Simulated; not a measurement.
# Se4Tl2Fe2, PBE: a self-consistent calculation at fixed positions

Program: an electronic-structure code (development build), plane waves with its own PAW datasets. The cell is disordered. It was generated, and needn't be a real material.

## Input

Lengths are in Å, energies in eV and positions fractional. Keys for the starting density, mixing and convergence are left out.

```yaml
crystal:
  lattice:
    - [6.877298, 0.109075, 0.153072]
    - [-0.844656, 5.72867, 0.36967]
    - [-1.179508, 0.638823, 5.676947]
  atoms:
    - { symbol: Se, position: [0.778078, 0.112528, 0.532757] }
    - { symbol: Se, position: [0.508854, 0.389954, 0.15964] }
    - { symbol: Tl, position: [0.685988, 0.964872, 0.043571] }
    - { symbol: Tl, position: [0.40066, 0.737844, 0.621146] }
    - { symbol: Fe, position: [0.31064, 0.204541, 0.719407] }
    - { symbol: Fe, position: [0.208826, 0.758921, 0.08376] }
    - { symbol: Se, position: [0.794718, 0.61653, 0.514698] }
    - { symbol: Se, position: [0.098879, 0.208098, 0.21766] }
kpoints:
  mp_grid: { grid: [3, 3, 3], shift: [0.5, 0.5, 0.5] }
magnetization:
  spin_polarized: false
scf:
  occupations: { method: fermi_dirac }
  lower_state_search: "off"
hamiltonian:
  pseudopotentials: { kind: paw }
  xc: pbe
basis:
  ecutwfc: 420
```

## Result

- Free energy: -53717.5928 eV per cell, -6714.6991 eV per atom (its zero depends on the PAW datasets)
- Energy extrapolated to zero smearing: -53717.2380 eV per cell
- Valence electrons: 122
- k-points at the start of the run: 14
- Spin: not polarised

Electrons near each atom are the smooth valence density's integral over a sphere (radii in Å: Se 1.40, Tl 1.40, Fe 1.40). The spheres may overlap, only waves up to 11 Å⁻¹ are summed, and the values aren't ionic charges.

| Atom | Electrons |
|---|---|
| Se 1 | 14.71 |
| Se 2 | 14.68 |
| Tl 3 | 11.21 |
| Tl 4 | 11.19 |
| Fe 5 | 14.89 |
| Fe 6 | 14.85 |
| Se 7 | 14.71 |
| Se 8 | 14.65 |

Long-wave Fourier components of the smooth valence density, as its integral over the cell times exp(-iG·r), in electrons:

| h k l | d, Å | Re | Im |
|---|---|---|---|
| 1 0 0 | 6.738 | -11.3 | -3.46 |
| 0 1 0 | 5.659 | 7.37 | -8.90 |
| 0 0 1 | 5.644 | -5.31 | -10.2 |
| 1 0 -1 | 4.707 | -6.27 | -13.5 |
| 1 -1 0 | 4.555 | 10.1 | 3.82 |
| 0 1 1 | 4.416 | -0.53 | 8.39 |
| 1 1 0 | 4.142 | 5.15 | 1.14 |
| 1 -1 -1 | 4.083 | -5.63 | 3.48 |
| 1 0 1 | 4.026 | -3.78 | -31.4 |
| 0 1 -1 | 3.678 | 7.99 | -4.43 |
| 1 1 1 | 3.397 | 9.95 | -3.46 |
| 2 0 0 | 3.369 | -27.6 | 2.17 |
| 1 1 -1 | 3.284 | 9.74 | 28.1 |
| 1 -1 1 | 3.175 | -0.62 | -5.18 |

This state isn't known to be the ground state.
